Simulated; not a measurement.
# Sr2Cl4O8, r2SCAN: a self-consistent calculation at fixed positions

Program: an electronic-structure code (development build), plane waves with its own PAW datasets. The cell is strained, with displaced atoms. It was generated, and needn't be a real material.

## Input

Lengths are in Å, energies in eV and positions fractional. Keys for the starting density, mixing and convergence are left out.

```yaml
crystal:
  lattice:
    - [5.947597, 0.009852, -0.041733]
    - [2.963294, -6.263638, 0.033461]
    - [0.041724, 0.050943, -5.868865]
  atoms:
    - { symbol: Sr, position: [0.244793, 0.496222, 0.746138] }
    - { symbol: Sr, position: [0.758378, 0.493255, 0.242169] }
    - { symbol: Cl, position: [0.563375, 0.852204, 0.74766] }
    - { symbol: Cl, position: [0.902899, 0.167571, 0.759173] }
    - { symbol: Cl, position: [0.428597, 0.137933, 0.245913] }
    - { symbol: Cl, position: [0.065931, 0.85365, 0.255659] }
    - { symbol: O, position: [0.488464, 0.709056, 0.91207] }
    - { symbol: O, position: [0.024142, 0.294626, 0.898502] }
    - { symbol: O, position: [0.695023, 0.285553, 0.604] }
    - { symbol: O, position: [0.811406, 0.707966, 0.606147] }
    - { symbol: O, position: [0.495304, 0.285546, 0.12616] }
    - { symbol: O, position: [0.989487, 0.694995, 0.115942] }
    - { symbol: O, position: [0.294028, 0.709717, 0.414311] }
    - { symbol: O, position: [0.20039, 0.29801, 0.400655] }
kpoints:
  mp_grid: { grid: [4, 3, 3], shift: [0.0, 0.0, 0.5] }
magnetization:
  spin_polarized: false
scf:
  occupations: { method: fermi_dirac, width: 0.0131 }
  lower_state_search: "off"
hamiltonian:
  pseudopotentials: { kind: paw }
  xc: r2scan
basis:
  ecutwfc: 500
```

## Result

- Free energy: -15984.3779 eV per cell, -1141.7413 eV per atom (its zero depends on the PAW datasets)
- Energy extrapolated to zero smearing: -15984.3779 eV per cell
- Valence electrons: 96
- k-points at the start of the run: 19
- Spin: not polarised

Electrons near each atom are the smooth valence density's integral over a sphere (radii in Å: Sr 1.40, Cl 1.28, O 0.95). The spheres may overlap, only waves up to 11 Å⁻¹ are summed, and the values aren't ionic charges.

| Atom | Electrons |
|---|---|
| Sr 1 | 8.06 |
| Sr 2 | 8.03 |
| Cl 3 | 7.24 |
| Cl 4 | 7.67 |
| Cl 5 | 7.86 |
| Cl 6 | 7.18 |
| O 7 | 5.79 |
| O 8 | 5.81 |
| O 9 | 5.93 |
| O 10 | 5.76 |
| O 11 | 6.04 |
| O 12 | 5.79 |
| O 13 | 5.74 |
| O 14 | 5.79 |

Long-wave Fourier components of the smooth valence density, as its integral over the cell times exp(-iG·r), in electrons:

| h k l | d, Å | Re | Im |
|---|---|---|---|
| 0 1 0 | 6.268 | -14.3 | -0.83 |
| 0 0 1 | 5.868 | -0.48 | -0.72 |
| 1 0 0 | 5.380 | 0.54 | -0.71 |
| 1 1 0 | 5.367 | -2.21 | 1.14 |
| 0 1 -1 | 4.321 | -0.13 | -0.12 |
| 0 1 1 | 4.247 | -0.17 | -0.63 |
| 1 0 1 | 4.006 | -6.31 | 0.37 |
| 1 1 1 | 3.971 | 5.51 | -1.56 |
| 1 1 -1 | 3.950 | -8.21 | -2.90 |
| 1 0 -1 | 3.926 | 5.80 | 0.53 |
| 1 -1 0 | 3.424 | -2.19 | 0.12 |
| 1 2 0 | 3.414 | 1.37 | 0.11 |
| 0 2 0 | 3.134 | -25.3 | 0.21 |
| 1 -1 1 | 2.986 | -26.3 | 0.11 |

This state isn't known to be the ground state.
